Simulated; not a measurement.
# Tl2Mg2O8, PBEsol: a self-consistent calculation at fixed positions

Program: an electronic-structure code (development build), plane waves with its own PAW datasets. The cell is a slab in vacuum. It was generated, and needn't be a real material.

## Input

Lengths are in Å, energies in eV and positions fractional. Keys for the starting density, mixing and convergence are left out.

```yaml
crystal:
  lattice:
    - [6.122442, 0.0, 0.0]
    - [-1.556014, -5.213306, 0.0]
    - [0.0, 0.0, 19.57581284]
  atoms:
    - { symbol: Tl, position: [0.738994, 0.817748, 0.57793512] }
    - { symbol: Tl, position: [0.592665, 0.27129, 0.46125434] }
    - { symbol: Mg, position: [0.028779, 0.006616, 0.40785022] }
    - { symbol: Mg, position: [0.173783, 0.550152, 0.52049093] }
    - { symbol: O, position: [0.716372, 0.972924, 0.4123348] }
    - { symbol: O, position: [0.393527, 0.566216, 0.45017209] }
    - { symbol: O, position: [0.336973, 0.035687, 0.4090263] }
    - { symbol: O, position: [0.954913, 0.554576, 0.59214979] }
    - { symbol: O, position: [0.013169, 0.222682, 0.48518047] }
    - { symbol: O, position: [0.350905, 0.395061, 0.56947275] }
    - { symbol: O, position: [0.338653, 0.899226, 0.54886729] }
    - { symbol: O, position: [0.979649, 0.711747, 0.46750198] }
kpoints:
  mp_grid: { grid: [3, 4, 1], shift: [0.5, 0.5, 0.0] }
magnetization:
  spin_polarized: false
scf:
  occupations: { method: fermi_dirac }
hamiltonian:
  pseudopotentials: { kind: paw }
  xc: pbesol
basis:
  ecutwfc: 420
```

## Result

- Free energy: -30880.4124 eV per cell, -2573.3677 eV per atom (its zero depends on the PAW datasets)
- Energy extrapolated to zero smearing: -30880.0956 eV per cell
- Valence electrons: 94
- k-points at the start of the run: 6
- Spin: not polarised

Electrons near each atom are the smooth valence density's integral over a sphere (radii in Å: Tl 1.40, Mg 1.40, O 0.95). The spheres may overlap, only waves up to 11 Å⁻¹ are summed, and the values aren't ionic charges.

| Atom | Electrons |
|---|---|
| Tl 1 | 11.01 |
| Tl 2 | 11.26 |
| Mg 3 | 10.22 |
| Mg 4 | 10.93 |
| O 5 | 5.41 |
| O 6 | 5.33 |
| O 7 | 5.53 |
| O 8 | 5.37 |
| O 9 | 5.44 |
| O 10 | 5.32 |
| O 11 | 5.27 |
| O 12 | 5.44 |

Long-wave Fourier components of the smooth valence density, as its integral over the cell times exp(-iG·r), in electrons:

| h k l | d, Å | Re | Im |
|---|---|---|---|
| 0 0 1 | 19.576 | -85.4 | -3.52 |
| 0 0 2 | 9.788 | 62.3 | 6.07 |
| 0 0 3 | 6.525 | -32.4 | -7.02 |
| 1 0 0 | 5.867 | 4.74 | -3.41 |
| 1 0 1 | 5.620 | -5.57 | 4.35 |
| 1 0 -1 | 5.620 | -2.56 | 3.71 |
| 0 1 0 | 5.213 | 3.41 | 5.09 |
| 0 1 1 | 5.038 | -7.87 | -14.8 |
| 0 1 -1 | 5.038 | 5.23 | 6.69 |
| 1 0 2 | 5.032 | 4.13 | -6.02 |
| 1 0 -2 | 5.032 | 0.68 | -5.11 |
| 0 0 4 | 4.894 | 4.35 | 6.32 |
| 1 -1 0 | 4.606 | 3.47 | 1.74 |
| 0 1 2 | 4.601 | 7.24 | 18.7 |

This state isn't known to be the ground state.
